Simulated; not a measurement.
# Pd3LuB, PBE: a self-consistent calculation at fixed positions

Program: an electronic-structure code (development build), plane waves with its own PAW datasets. The cell is strained, with displaced atoms. It was generated, and needn't be a real material.

## Input

Lengths are in Å, energies in eV and positions fractional. Keys for the starting density, mixing and convergence are left out.

```yaml
crystal:
  lattice:
    - [3.95507, 0.006661, -0.014758]
    - [0.006661, 4.212024, 0.045385]
    - [-0.014758, 0.045385, 4.209023]
  atoms:
    - { symbol: Pd, position: [0.009223, 0.505107, 0.519153] }
    - { symbol: Pd, position: [0.489668, 0.973575, 0.46646] }
    - { symbol: Pd, position: [0.482501, 0.499406, 0.984222] }
    - { symbol: Lu, position: [0.033677, 0.965867, 0.998598] }
    - { symbol: B, position: [0.483495, 0.49507, 0.518334] }
kpoints:
  mp_grid: { grid: [5, 4, 4], shift: [0.0, 0.5, 0.0] }
magnetization:
  spin_polarized: false
scf:
  occupations: { method: fermi_dirac }
  lower_state_search: "off"
hamiltonian:
  pseudopotentials: { kind: paw }
  xc: pbe
basis:
  ecutwfc: 420
```

## Result

- Free energy: -35808.7550 eV per cell, -7161.7510 eV per atom (its zero depends on the PAW datasets)
- Energy extrapolated to zero smearing: -35808.7130 eV per cell
- Valence electrons: 82
- k-points at the start of the run: 40
- Spin: not polarised

Electrons near each atom are the smooth valence density's integral over a sphere (radii in Å: Pd 1.40, Lu 1.40, B 1.15). The spheres may overlap, only waves up to 11 Å⁻¹ are summed, and the values aren't ionic charges.

| Atom | Electrons |
|---|---|
| Pd 1 | 17.85 |
| Pd 2 | 17.69 |
| Pd 3 | 17.73 |
| Lu 4 | 23.03 |
| B 5 | 3.67 |

Long-wave Fourier components of the smooth valence density, as its integral over the cell times exp(-iG·r), in electrons:

| h k l | d, Å | Re | Im |
|---|---|---|---|
| 0 1 0 | 4.211 | 3.22 | 7.02 |
| 0 0 1 | 4.208 | 4.23 | 0.55 |
| 1 0 0 | 3.955 | 3.55 | -7.60 |
| 0 1 1 | 3.009 | 7.18 | -3.62 |
| 0 1 -1 | 2.945 | 6.44 | 6.34 |
| 1 0 -1 | 2.893 | 6.23 | -5.86 |
| 1 1 0 | 2.888 | 7.03 | -0.06 |
| 1 -1 0 | 2.878 | 5.24 | -4.20 |
| 1 0 1 | 2.872 | 6.41 | -0.68 |
| 1 -1 -1 | 2.398 | 40.1 | -8.36 |
| 1 1 1 | 2.392 | 40.5 | 4.20 |
| 1 1 -1 | 2.371 | 41.5 | 0.27 |
| 1 -1 1 | 2.354 | 39.6 | -4.31 |
| 0 2 0 | 2.106 | 36.0 | 7.67 |

This state isn't known to be the ground state.
